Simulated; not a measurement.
# Cd6Tb2, PBE: a self-consistent calculation at fixed positions

Program: an electronic-structure code (development build), plane waves with its own PAW datasets. The cell is strained, with displaced atoms. It was generated, and needn't be a real material.

## Input

Lengths are in Å, energies in eV and positions fractional. Keys for the starting density, mixing and convergence are left out.

```yaml
crystal:
  lattice:
    - [3.898216, 5.826327, 0.150401]
    - [3.410958, -5.517049, -0.185362]
    - [0.024357, -0.148476, -4.897328]
  atoms:
    - { symbol: Cd, position: [0.303345, 0.130655, 0.713827] }
    - { symbol: Cd, position: [0.70302, 0.893507, 0.294638] }
    - { symbol: Cd, position: [0.096875, 0.315708, 0.211747] }
    - { symbol: Cd, position: [0.910198, 0.723098, 0.759836] }
    - { symbol: Cd, position: [0.843764, 0.198727, 0.750432] }
    - { symbol: Cd, position: [0.126295, 0.798046, 0.248142] }
    - { symbol: Tb, position: [0.357231, 0.625399, 0.74445] }
    - { symbol: Tb, position: [0.6226, 0.408314, 0.26255] }
kpoints:
  mp_grid: { grid: [3, 3, 4], shift: [0.5, 0.5, 0.0] }
magnetization:
  spin_polarized: true
scf:
  occupations: { method: fermi_dirac, width: 0.0514 }
hamiltonian:
  pseudopotentials: { kind: paw }
  xc: pbe
basis:
  ecutwfc: 420
```

## Result

- Free energy: -69415.6471 eV per cell, -8676.9559 eV per atom (its zero depends on the PAW datasets)
- Energy extrapolated to zero smearing: -69415.5998 eV per cell
- Valence electrons: 158
- k-points at the start of the run: 19
- Spin: collinear
- Total spin moment of the cell: about 11.7 μB

Electrons near each atom are the smooth valence density's integral over a sphere (radii in Å: Cd 1.40, Tb 1.40). The spheres may overlap, only waves up to 11 Å⁻¹ are summed, and the values aren't ionic charges. The spin moments are the program's own, from other spheres that don't overlap.

| Atom | Electrons | Spin moment, μB |
|---|---|---|
| Cd 1 | 18.77 | -0.01 |
| Cd 2 | 18.79 | -0.01 |
| Cd 3 | 18.79 | -0.01 |
| Cd 4 | 18.80 | -0.01 |
| Cd 5 | 18.74 | -0.01 |
| Cd 6 | 18.77 | -0.01 |
| Tb 7 | 16.69 | 5.79 |
| Tb 8 | 16.69 | 5.77 |

Long-wave Fourier components of the smooth valence density, as its integral over the cell times exp(-iG·r), in electrons:

| h k l | d, Å | Re | Im |
|---|---|---|---|
| 1 0 0 | 6.378 | 19.4 | 0.28 |
| 0 1 0 | 5.899 | 1.85 | 2.03 |
| 1 -1 0 | 5.649 | 7.54 | 0.54 |
| 0 0 1 | 4.891 | -4.94 | 0.72 |
| 1 0 -1 | 3.923 | -0.23 | -1.99 |
| 0 1 1 | 3.846 | -2.21 | 1.96 |
| 1 0 1 | 3.840 | 15.1 | -3.79 |
| 1 -1 -1 | 3.813 | -6.21 | 4.36 |
| 0 1 -1 | 3.688 | -9.83 | -6.15 |
| 1 1 0 | 3.644 | 4.65 | 7.69 |
| 1 -1 1 | 3.591 | 1.55 | 0.22 |
| 2 -1 0 | 3.469 | -18.0 | -0.35 |
| 1 -2 0 | 3.235 | -15.3 | -0.93 |
| 2 0 0 | 3.189 | -19.7 | -0.93 |

This state isn't known to be the ground state. An open f shell has many self-consistent states, and a run often ends in a higher one.
